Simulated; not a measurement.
# Pr2Co2AlC, PBE: a self-consistent calculation at fixed positions

Program: an electronic-structure code (development build), plane waves with its own PAW datasets. The cell is a slab in vacuum. It was generated, and needn't be a real material.

## Input

Lengths are in Å, energies in eV and positions fractional. Keys for the starting density, mixing and convergence are left out.

```yaml
crystal:
  lattice:
    - [5.817721, 0.0, 0.0]
    - [-0.670862, -5.385295, 0.0]
    - [0.0, 0.0, 13.246393]
  atoms:
    - { symbol: Pr, position: [0.304536, 0.92224, 0.09105] }
    - { symbol: Pr, position: [0.921662, 0.298669, 0.089004] }
    - { symbol: Co, position: [0.465848, 0.46817, 0.138693] }
    - { symbol: Co, position: [0.759871, 0.760409, 0.037377] }
    - { symbol: Al, position: [0.766331, 0.745947, 0.215421] }
    - { symbol: C, position: [0.27178, 0.239525, 0.213194] }
kpoints:
  mp_grid: { grid: [3, 4, 1], shift: [0.5, 0.0, 0.0] }
magnetization:
  spin_polarized: false
scf:
  occupations: { method: fermi_dirac }
  lower_state_search: "off"
hamiltonian:
  pseudopotentials: { kind: paw }
  xc: pbe
basis:
  ecutwfc: 420
```

## Result

- Free energy: -24903.2120 eV per cell, -4150.5353 eV per atom (its zero depends on the PAW datasets)
- Energy extrapolated to zero smearing: -24902.7240 eV per cell
- Valence electrons: 67
- k-points at the start of the run: 7
- Spin: not polarised

Electrons near each atom are the smooth valence density's integral over a sphere (radii in Å: Pr 1.40, Co 1.39, Al 1.40, C 1.06). The spheres may overlap, only waves up to 11 Å⁻¹ are summed, and the values aren't ionic charges.

| Atom | Electrons |
|---|---|
| Pr 1 | 10.50 |
| Pr 2 | 10.44 |
| Co 3 | 16.89 |
| Co 4 | 16.47 |
| Al 5 | 1.95 |
| C 6 | 3.48 |

Long-wave Fourier components of the smooth valence density, as its integral over the cell times exp(-iG·r), in electrons:

| h k l | d, Å | Re | Im |
|---|---|---|---|
| 0 0 1 | 13.246 | 49.2 | -36.5 |
| 0 0 2 | 6.623 | 15.2 | -44.6 |
| 1 0 0 | 5.773 | -9.17 | 5.91 |
| 0 1 0 | 5.385 | -8.32 | 5.97 |
| 1 0 1 | 5.292 | -7.51 | 17.6 |
| 1 0 -1 | 5.292 | -1.27 | -0.04 |
| 0 1 1 | 4.989 | -6.94 | 16.6 |
| 0 1 -1 | 4.989 | -1.26 | 0.66 |
| 0 0 3 | 4.415 | -6.65 | -30.5 |
| 1 0 2 | 4.352 | 4.75 | 23.4 |
| 1 0 -2 | 4.352 | 6.36 | 4.04 |
| 1 -1 0 | 4.206 | 21.7 | -0.39 |
| 0 1 2 | 4.178 | 4.43 | 22.3 |
| 0 1 -2 | 4.178 | 5.48 | 4.19 |

This state isn't known to be the ground state.
